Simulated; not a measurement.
# AgHo, PBE: a self-consistent calculation at fixed positions

Program: an electronic-structure code (development build), plane waves with its own PAW datasets. The cell is a known structure type with other elements put in, then strained and with its atoms displaced. It was generated, and needn't be a real material.

## Input

Lengths are in Å, energies in eV and positions fractional. Keys for the starting density, mixing and convergence are left out.

```yaml
crystal:
  lattice:
    - [3.559722, -0.013559, -0.034635]
    - [-0.013559, 3.65615, 0.045097]
    - [-0.034635, 0.045097, 3.466808]
  atoms:
    - { symbol: Ag, position: [0.99644, 0.947926, 0.002079] }
    - { symbol: Ho, position: [0.539321, 0.464265, 0.527538] }
kpoints:
  mp_grid: { grid: [5, 5, 5], shift: [0.5, 0.0, 0.5] }
magnetization:
  spin_polarized: false
scf:
  occupations: { method: fermi_dirac }
  lower_state_search: "off"
hamiltonian:
  pseudopotentials: { kind: paw }
  xc: pbe
basis:
  ecutwfc: 420
```

## Result

- Free energy: -18908.1647 eV per cell, -9454.0824 eV per atom (its zero depends on the PAW datasets)
- Energy extrapolated to zero smearing: -18907.8218 eV per cell
- Valence electrons: 40
- k-points at the start of the run: 63
- Spin: not polarised

Electrons near each atom are the smooth valence density's integral over a sphere (radii in Å: Ag 1.40, Ho 1.40). The spheres may overlap, only waves up to 11 Å⁻¹ are summed, and the values aren't ionic charges.

| Atom | Electrons |
|---|---|
| Ag 1 | 18.17 |
| Ho 2 | 19.00 |

Long-wave Fourier components of the smooth valence density, as its integral over the cell times exp(-iG·r), in electrons:

| h k l | d, Å | Re | Im |
|---|---|---|---|
| 0 1 0 | 3.655 | -1.36 | 1.20 |
| 1 0 0 | 3.559 | -0.50 | 4.01 |
| 0 0 1 | 3.466 | -0.72 | 2.38 |
| 1 -1 0 | 2.559 | 21.3 | -8.79 |
| 0 1 1 | 2.547 | 22.4 | 4.01 |
| 1 1 0 | 2.541 | 22.3 | 3.48 |
| 1 0 -1 | 2.508 | 22.7 | -0.49 |
| 0 1 -1 | 2.484 | 20.9 | 8.13 |
| 1 0 1 | 2.459 | 21.3 | -4.66 |
| 1 -1 -1 | 2.091 | -1.17 | 0.42 |
| 1 1 1 | 2.053 | -1.54 | 4.74 |
| 1 1 -1 | 2.046 | -1.68 | 1.56 |
| 1 -1 1 | 2.028 | 0.28 | 3.18 |
| 0 2 0 | 1.828 | 13.3 | 8.07 |

This state isn't known to be the ground state.
